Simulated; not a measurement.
# CaCu2Sb2, a composed functional: a self-consistent calculation at fixed positions

Program: an electronic-structure code (development build), plane waves with its own PAW datasets. The cell is a known structure type with other elements put in, at an estimated volume. It was generated, and needn't be a real material.

## Input

Lengths are in Å, energies in eV and positions fractional. Keys for the starting density, mixing and convergence are left out.

```yaml
crystal:
  lattice:
    - [4.608696, 0.0, 0.0]
    - [-2.304348, 3.99125, 0.0]
    - [0.0, 0.0, 7.496549]
  atoms:
    - { symbol: Ca, position: [0.0, 0.0, 0.0], spin: 0.0 }
    - { symbol: Cu, position: [0.3333, 0.6667, 0.6315], spin: 1.0 }
    - { symbol: Cu, position: [0.6667, 0.3333, 0.3685], spin: 1.0 }
    - { symbol: Sb, position: [0.3333, 0.6667, 0.246], spin: 0.0 }
    - { symbol: Sb, position: [0.6667, 0.3333, 0.754], spin: 0.0 }
kpoints:
  mp_grid: { grid: [3, 3, 1], shift: [0, 0, 0] }
magnetization:
  spin_polarized: true
scf:
  occupations: { method: fermi_dirac, width: 0.013 }
hamiltonian:
  pseudopotentials: { kind: paw }
  xc:
    exchange: hjs_pbesol
    correlation: pbesol
    exx: { coeff: 0.218, omega: 0.193 }
basis:
  ecutwfc: 420
```

## Result

The hybrid ran on the mesh above. Its free energy and density were then corrected to a 5×5×3 mesh, by adding the change that a PBEsol run showed between the two meshes.

- Free energy: -27854.4362 eV per cell, -5570.8872 eV per atom (its zero depends on the PAW datasets)
- Valence electrons: 78
- k-points at the start of the run: 4
- Spin: collinear, with every site's spin moment under 0.01 μB

Electrons near each atom are the smooth valence density's integral over a sphere (radii in Å: Ca 1.40, Cu 1.40, Sb 1.40). The spheres may overlap, only waves up to 11 Å⁻¹ are summed, and the values aren't ionic charges.

| Atom | Electrons |
|---|---|
| Ca 1 | 8.40 |
| Cu 2 | 18.15 |
| Cu 3 | 18.15 |
| Sb 4 | 13.05 |
| Sb 5 | 13.05 |

Long-wave Fourier components of the smooth valence density, as its integral over the cell times exp(-iG·r), in electrons:

| h k l | d, Å | Re | Im |
|---|---|---|---|
| 0 0 1 | 7.497 | -15.1 | 0.00 |
| 0 1 0 | 3.991 | -20.2 | 0.00 |
| 1 0 0 | 3.991 | -20.2 | 0.00 |
| 1 -1 0 | 3.991 | -20.2 | 0.00 |
| 0 0 2 | 3.748 | -16.9 | 0.00 |
| 0 1 1 | 3.523 | 14.0 | 0.00 |
| 0 1 -1 | 3.523 | 18.9 | 0.00 |
| 1 0 1 | 3.523 | 18.9 | 0.00 |
| 1 0 -1 | 3.523 | 14.0 | 0.00 |
| 1 -1 1 | 3.523 | 14.0 | 0.00 |
| 1 -1 -1 | 3.523 | 18.9 | 0.00 |
| 0 1 2 | 2.732 | 39.2 | 0.00 |
| 0 1 -2 | 2.732 | -10.4 | 0.00 |
| 1 0 2 | 2.732 | -10.4 | 0.00 |

This state isn't known to be the ground state.
